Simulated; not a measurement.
# Sb2Te2I, r2SCAN: a self-consistent calculation at fixed positions

Program: an electronic-structure code (development build), plane waves with its own PAW datasets. The cell is a crystal's, with a point defect. It was generated, and needn't be a real material.

## Input

Lengths are in Å, energies in eV and positions fractional. Keys for the starting density, mixing and convergence are left out.

```yaml
crystal:
  lattice:
    - [7.505679, -0.043341, 0.014885]
    - [0.379222, 6.054858, 4.062459]
    - [-1.154604, -1.022333, 4.055812]
  atoms:
    - { symbol: Sb, position: [0.76168, 0.509906, 0.630006] }
    - { symbol: Sb, position: [0.242907, 0.478784, 0.382658] }
    - { symbol: Te, position: [0.101039, 0.251844, 0.926236] }
    - { symbol: Te, position: [0.918323, 0.754644, 0.082878] }
    - { symbol: I, position: [0.62095, 0.198708, 0.19923] }
kpoints:
  mp_grid: { grid: [3, 3, 5], shift: [0.5, 0.5, 0.5] }
magnetization:
  spin_polarized: false
scf:
  occupations: { method: methfessel_paxton, width: 0.0277 }
  lower_state_search: "off"
hamiltonian:
  pseudopotentials: { kind: paw }
  xc: r2scan
basis:
  ecutwfc: 500
```

## Result

- Free energy: -34515.7835 eV per cell, -6903.1567 eV per atom (its zero depends on the PAW datasets)
- Energy extrapolated to zero smearing: -34515.7834 eV per cell
- Valence electrons: 79
- k-points at the start of the run: 23
- Spin: not polarised

Electrons near each atom are the smooth valence density's integral over a sphere (radii in Å: Sb 1.40, Te 1.40, I 1.40). The spheres may overlap, only waves up to 11 Å⁻¹ are summed, and the values aren't ionic charges.

| Atom | Electrons |
|---|---|
| Sb 1 | 12.87 |
| Sb 2 | 12.94 |
| Te 3 | 14.04 |
| Te 4 | 14.04 |
| I 5 | 15.05 |

Long-wave Fourier components of the smooth valence density, as its integral over the cell times exp(-iG·r), in electrons:

| h k l | d, Å | Re | Im |
|---|---|---|---|
| 1 0 0 | 7.169 | 14.4 | 9.11 |
| 0 1 0 | 6.870 | -21.2 | -15.4 |
| 1 1 0 | 5.353 | -11.9 | 14.0 |
| 1 -1 0 | 4.642 | 2.73 | -6.89 |
| 0 1 1 | 4.059 | 15.0 | -8.07 |
| 1 0 -1 | 3.982 | 14.2 | -5.82 |
| 0 0 1 | 3.943 | 8.77 | -11.7 |
| 1 -1 -1 | 3.916 | 6.63 | -12.2 |
| 2 0 0 | 3.584 | -10.5 | -12.1 |
| 0 2 0 | 3.435 | -10.7 | -4.52 |
| 2 1 0 | 3.380 | -10.2 | -1.22 |
| 1 2 0 | 3.284 | -1.35 | 0.73 |
| 1 1 1 | 3.242 | 24.3 | -1.41 |
| 0 2 1 | 3.170 | -36.1 | 6.92 |

This state isn't known to be the ground state.
